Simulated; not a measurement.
# MgS, PBE: a self-consistent calculation at fixed positions

Program: an electronic-structure code (development build), plane waves with its own PAW datasets. The cell is a known structure type with other elements put in, then strained and with its atoms displaced. It was generated, and needn't be a real material.

## Input

Lengths are in Å, energies in eV and positions fractional. Keys for the starting density, mixing and convergence are left out.

```yaml
crystal:
  lattice:
    - [0.001715, 2.637022, 2.625592]
    - [2.638654, 0.003008, 2.624299]
    - [2.623578, 2.620653, 0.018083]
  atoms:
    - { symbol: Mg, position: [0.041984, 0.996204, 0.956085] }
    - { symbol: S, position: [0.582008, 0.517236, 0.402307] }
kpoints:
  mp_grid: { grid: [6, 6, 6], shift: [0.0, 0.5, 0.0] }
magnetization:
  spin_polarized: false
scf:
  occupations: { method: fermi_dirac }
  lower_state_search: "off"
hamiltonian:
  pseudopotentials: { kind: paw }
  xc: pbe
basis:
  ecutwfc: 420
```

## Result

- Free energy: -2828.7029 eV per cell, -1414.3515 eV per atom (its zero depends on the PAW datasets)
- Energy extrapolated to zero smearing: -2828.7029 eV per cell
- Valence electrons: 16
- k-points at the start of the run: 108
- Spin: not polarised

Electrons near each atom are the smooth valence density's integral over a sphere (radii in Å: Mg 1.40, S 1.32). The spheres may overlap, only waves up to 11 Å⁻¹ are summed, and the values aren't ionic charges.

| Atom | Electrons |
|---|---|
| Mg 1 | 8.98 |
| S 2 | 5.46 |

Long-wave Fourier components of the smooth valence density, as its integral over the cell times exp(-iG·r), in electrons:

| h k l | d, Å | Re | Im |
|---|---|---|---|
| 1 1 1 | 3.039 | 4.32 | 0.29 |
| 1 0 0 | 3.037 | 4.45 | -0.46 |
| 0 1 0 | 3.034 | 4.34 | 0.48 |
| 0 0 1 | 3.011 | 4.60 | 0.32 |
| 0 1 1 | 2.630 | 8.15 | 2.95 |
| 1 0 1 | 2.627 | 8.68 | 0.28 |
| 1 1 0 | 2.616 | 8.08 | -2.74 |
| 1 -1 0 | 1.864 | 5.75 | -1.76 |
| 1 2 1 | 1.861 | 5.98 | 0.27 |
| 2 1 1 | 1.861 | 5.78 | -1.49 |
| 1 1 2 | 1.854 | 5.63 | 1.96 |
| 1 0 -1 | 1.849 | 4.90 | -3.24 |
| 0 1 -1 | 1.847 | 5.65 | -1.68 |
| 0 2 1 | 1.589 | 4.54 | 1.55 |

This state isn't known to be the ground state.
